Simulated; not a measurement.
# Cs3AlF6, r2SCAN: a self-consistent calculation at fixed positions

Program: an electronic-structure code (development build), plane waves with its own PAW datasets. The cell matches entry 7713192 of the Crystallography Open Database, at 1.033 times its volume per atom.

## Input

Lengths are in Å, energies in eV and positions fractional. Keys for the starting density, mixing and convergence are left out.

```yaml
crystal:
  lattice:
    - [0.0, 4.72205, 4.72205]
    - [4.72205, 0.0, 4.72205]
    - [4.72205, 4.72205, 0.0]
  atoms:
    - { symbol: Cs, position: [0.25, 0.25, 0.25] }
    - { symbol: Cs, position: [0.75, 0.75, 0.75] }
    - { symbol: Cs, position: [0.0, 0.0, 0.0] }
    - { symbol: Al, position: [0.5, 0.5, 0.5] }
    - { symbol: F, position: [0.3076, 0.6924, 0.3076] }
    - { symbol: F, position: [0.3076, 0.6924, 0.6924] }
    - { symbol: F, position: [0.6924, 0.3076, 0.6924] }
    - { symbol: F, position: [0.6924, 0.3076, 0.3076] }
    - { symbol: F, position: [0.3076, 0.3076, 0.6924] }
    - { symbol: F, position: [0.6924, 0.6924, 0.3076] }
kpoints:
  mp_grid: { grid: [4, 4, 4], shift: [0.0, 0.0, 0.0] }
magnetization:
  spin_polarized: false
scf:
  occupations: { method: fermi_dirac }
  lower_state_search: "off"
hamiltonian:
  pseudopotentials: { kind: paw }
  xc: r2scan
basis:
  ecutwfc: 500
```

## Result

- Free energy: -22473.3264 eV per cell, -2247.3326 eV per atom (its zero depends on the PAW datasets)
- Energy extrapolated to zero smearing: -22473.3264 eV per cell
- Valence electrons: 72
- k-points at the start of the run: 8
- Spin: not polarised

Electrons near each atom are the smooth valence density's integral over a sphere (radii in Å: Cs 1.40, Al 1.40, F 0.96). The spheres may overlap, only waves up to 11 Å⁻¹ are summed, and the values aren't ionic charges.

| Atom | Electrons |
|---|---|
| Cs 1 | 6.66 |
| Cs 2 | 6.66 |
| Cs 3 | 6.71 |
| Al 4 | 4.55 |
| F 5 | 6.78 |
| F 6 | 6.78 |
| F 7 | 6.78 |
| F 8 | 6.78 |
| F 9 | 6.78 |
| F 10 | 6.78 |

Long-wave Fourier components of the smooth valence density, as its integral over the cell times exp(-iG·r), in electrons:

| h k l | d, Å | Re | Im |
|---|---|---|---|
| 0 0 1 | 5.453 | -9.57 | 0.00 |
| 0 1 0 | 5.453 | -9.57 | 0.00 |
| 1 0 0 | 5.453 | -9.57 | 0.00 |
| 1 1 1 | 5.453 | -9.57 | 0.00 |
| 0 1 1 | 4.722 | 12.1 | 0.00 |
| 1 0 1 | 4.722 | 12.1 | 0.00 |
| 1 1 0 | 4.722 | 12.1 | 0.00 |
| 0 1 -1 | 3.339 | 5.59 | 0.00 |
| 1 0 -1 | 3.339 | 5.59 | 0.00 |
| 1 1 2 | 3.339 | 5.59 | 0.00 |
| 1 2 1 | 3.339 | 5.59 | 0.00 |
| 1 -1 0 | 3.339 | 5.59 | 0.00 |
| 2 1 1 | 3.339 | 5.59 | 0.00 |
| 0 1 2 | 2.848 | 4.34 | 0.00 |

This state isn't known to be the ground state.
